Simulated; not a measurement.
# CsP3Ni4, PBE: a self-consistent calculation at fixed positions

Program: an electronic-structure code (development build), plane waves with its own PAW datasets. The cell is a known structure type with other elements put in, then strained and with its atoms displaced. It was generated, and needn't be a real material.

## Input

Lengths are in Å, energies in eV and positions fractional. Keys for the starting density, mixing and convergence are left out.

```yaml
crystal:
  lattice:
    - [3.920547, -0.025785, -0.0221]
    - [-0.025785, 3.851735, -0.022207]
    - [-0.055896, -0.056166, 9.778809]
  atoms:
    - { symbol: Cs, position: [0.036736, 0.002108, 0.490704] }
    - { symbol: P, position: [0.493443, 0.509193, 0.274131] }
    - { symbol: P, position: [0.455918, 0.490763, 0.714833] }
    - { symbol: P, position: [0.016746, 0.995456, 0.004925] }
    - { symbol: Ni, position: [0.98609, 0.478388, 0.148175] }
    - { symbol: Ni, position: [0.459488, 0.988636, 0.152746] }
    - { symbol: Ni, position: [0.010632, 0.484528, 0.8511] }
    - { symbol: Ni, position: [0.509713, 0.990877, 0.841831] }
kpoints:
  mp_grid: { grid: [5, 5, 2], shift: [0.0, 0.5, 0.5] }
magnetization:
  spin_polarized: false
scf:
  occupations: { method: fermi_dirac }
  lower_state_search: "off"
hamiltonian:
  pseudopotentials: { kind: paw }
  xc: pbe
basis:
  ecutwfc: 420
```

## Result

- Free energy: -31299.5646 eV per cell, -3912.4456 eV per atom (its zero depends on the PAW datasets)
- Energy extrapolated to zero smearing: -31299.4706 eV per cell
- Valence electrons: 96
- k-points at the start of the run: 25
- Spin: not polarised

Electrons near each atom are the smooth valence density's integral over a sphere (radii in Å: Cs 1.40, P 1.39, Ni 1.38). The spheres may overlap, only waves up to 11 Å⁻¹ are summed, and the values aren't ionic charges.

| Atom | Electrons |
|---|---|
| Cs 1 | 6.73 |
| P 2 | 4.69 |
| P 3 | 4.61 |
| P 4 | 4.71 |
| Ni 5 | 17.75 |
| Ni 6 | 17.84 |
| Ni 7 | 17.65 |
| Ni 8 | 17.63 |

Long-wave Fourier components of the smooth valence density, as its integral over the cell times exp(-iG·r), in electrons:

| h k l | d, Å | Re | Im |
|---|---|---|---|
| 0 0 1 | 9.778 | 35.2 | -0.28 |
| 0 0 2 | 4.889 | -18.7 | -0.44 |
| 1 0 0 | 3.920 | 2.11 | -4.82 |
| 0 1 0 | 3.851 | 1.84 | -1.55 |
| 1 0 -1 | 3.653 | 2.09 | 0.16 |
| 1 0 1 | 3.624 | -0.84 | -1.39 |
| 0 1 -1 | 3.598 | -1.68 | -0.77 |
| 0 1 1 | 3.569 | -1.70 | -0.91 |
| 0 0 3 | 3.259 | -53.2 | -2.17 |
| 1 0 -2 | 3.076 | 12.4 | 0.03 |
| 0 1 -2 | 3.043 | 6.17 | 0.17 |
| 1 0 2 | 3.041 | 7.95 | 0.79 |
| 0 1 2 | 3.008 | 5.24 | 0.37 |
| 1 -1 0 | 2.766 | -44.9 | 1.69 |

This state isn't known to be the ground state.
